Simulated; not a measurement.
# HoN, r2SCAN: a self-consistent calculation at fixed positions

Program: an electronic-structure code (development build), plane waves with its own PAW datasets. The cell is a known structure type with other elements put in, then strained and with its atoms displaced. It was generated, and needn't be a real material.

## Input

Lengths are in Å, energies in eV and positions fractional. Keys for the starting density, mixing and convergence are left out.

```yaml
crystal:
  lattice:
    - [-0.013858, 2.417804, 2.460702]
    - [2.491913, -0.022246, 2.46909]
    - [2.489777, 2.424056, -0.02011]
  atoms:
    - { symbol: Ho, position: [0.998796, 0.960399, 0.001578] }
    - { symbol: "N", position: [0.423474, 0.574997, 0.473738] }
kpoints:
  mp_grid: { grid: [6, 6, 6], shift: [0.0, 0.0, 0.0] }
magnetization:
  spin_polarized: false
scf:
  occupations: { method: cold, width: 0.0215 }
  lower_state_search: standard
hamiltonian:
  pseudopotentials: { kind: paw }
  xc: r2scan
basis:
  ecutwfc: 500
```

## Result

- Free energy: -11715.6247 eV per cell, -5857.8123 eV per atom (its zero depends on the PAW datasets)
- Energy extrapolated to zero smearing: -11715.6250 eV per cell
- Valence electrons: 26
- k-points at the start of the run: 112
- Spin: not polarised

Electrons near each atom are the smooth valence density's integral over a sphere (radii in Å: Ho 1.40, N 1.02). The spheres may overlap, only waves up to 11 Å⁻¹ are summed, and the values aren't ionic charges.

| Atom | Electrons |
|---|---|
| Ho 1 | 19.05 |
| N 2 | 4.85 |

Long-wave Fourier components of the smooth valence density, as its integral over the cell times exp(-iG·r), in electrons:

| h k l | d, Å | Re | Im |
|---|---|---|---|
| 0 1 0 | 2.862 | 9.68 | 4.78 |
| 0 0 1 | 2.859 | 9.73 | -0.69 |
| 1 0 0 | 2.849 | 10.1 | -1.47 |
| 1 1 1 | 2.828 | 9.27 | 2.58 |
| 0 1 1 | 2.498 | 14.2 | 1.86 |
| 1 1 0 | 2.475 | 14.2 | 2.97 |
| 1 0 1 | 2.432 | 13.7 | 1.72 |
| 1 0 -1 | 1.762 | 9.28 | 0.61 |
| 1 2 1 | 1.754 | 8.30 | 3.24 |
| 1 -1 0 | 1.748 | 8.38 | -0.60 |
| 0 1 -1 | 1.745 | 8.66 | 1.06 |
| 1 1 2 | 1.737 | 8.82 | 2.30 |
| 2 1 1 | 1.725 | 8.46 | 2.80 |
| 1 -1 -1 | 1.504 | 5.16 | -2.08 |

This state isn't known to be the ground state.
